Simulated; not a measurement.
# TaAs2O6, a composed functional: a self-consistent calculation at fixed positions

Program: an electronic-structure code (development build), plane waves with its own PAW datasets. The cell is a known structure type with other elements put in, then strained and with its atoms displaced. It was generated, and needn't be a real material.

## Input

Lengths are in Å, energies in eV and positions fractional. Keys for the starting density, mixing and convergence are left out.

```yaml
crystal:
  lattice:
    - [4.686055, 0.003749, -0.000416]
    - [-2.339781, 4.050394, -0.001989]
    - [-0.000428, -0.002607, 4.793321]
  atoms:
    - { symbol: Ta, position: [0.976377, 0.974207, 0.000248] }
    - { symbol: As, position: [0.336783, 0.674216, 0.499051] }
    - { symbol: As, position: [0.693136, 0.359179, 0.503977] }
    - { symbol: O, position: [0.348957, 0.992127, 0.353782] }
    - { symbol: O, position: [0.049818, 0.367544, 0.320734] }
    - { symbol: O, position: [0.617586, 0.626935, 0.306981] }
    - { symbol: O, position: [0.005353, 0.589576, 0.727266] }
    - { symbol: O, position: [0.66899, 0.034192, 0.727607] }
    - { symbol: O, position: [0.381508, 0.404181, 0.703475] }
kpoints:
  mp_grid: { grid: [3, 3, 2], shift: [0, 0, 0] }
magnetization:
  spin_polarized: false
scf:
  occupations: { method: fermi_dirac }
hamiltonian:
  pseudopotentials: { kind: paw }
  xc: { preset: r2scan0, exx: 0.233 }
basis:
  ecutwfc: 500
```

## Result

The hybrid ran on the mesh above. Its free energy and density were then corrected to a 5×5×4 mesh, by adding the change that an r2SCAN run showed between the two meshes.

- Free energy: -23067.7722 eV per cell, -2563.0858 eV per atom (its zero depends on the PAW datasets)
- Valence electrons: 79
- k-points at the start of the run: 10
- Spin: not polarised

Electrons near each atom are the smooth valence density's integral over a sphere (radii in Å: Ta 1.40, As 1.40, O 0.95). The spheres may overlap, only waves up to 11 Å⁻¹ are summed, and the values aren't ionic charges.

| Atom | Electrons |
|---|---|
| Ta 1 | 11.05 |
| As 2 | 18.37 |
| As 3 | 16.97 |
| O 4 | 6.07 |
| O 5 | 6.04 |
| O 6 | 6.05 |
| O 7 | 6.03 |
| O 8 | 5.91 |
| O 9 | 6.00 |

Long-wave Fourier components of the smooth valence density, as its integral over the cell times exp(-iG·r), in electrons:

| h k l | d, Å | Re | Im |
|---|---|---|---|
| 0 0 1 | 4.793 | -25.3 | 1.96 |
| 1 0 0 | 4.060 | -4.54 | 0.74 |
| 1 -1 0 | 4.054 | -6.18 | 2.76 |
| 0 1 0 | 4.052 | -9.55 | 1.52 |
| 1 0 -1 | 3.099 | 19.3 | 2.00 |
| 1 0 1 | 3.097 | 14.6 | 2.71 |
| 0 1 -1 | 3.096 | 16.7 | 1.71 |
| 1 -1 1 | 3.096 | 17.3 | -2.99 |
| 1 -1 -1 | 3.095 | 17.9 | 2.95 |
| 0 1 1 | 3.093 | 19.8 | -0.28 |
| 0 0 2 | 2.397 | 5.31 | 4.50 |
| 2 -1 0 | 2.343 | 9.71 | 0.71 |
| 1 1 0 | 2.342 | 11.9 | -1.26 |
| 1 -2 0 | 2.339 | 9.83 | -0.78 |

This state isn't known to be the ground state.
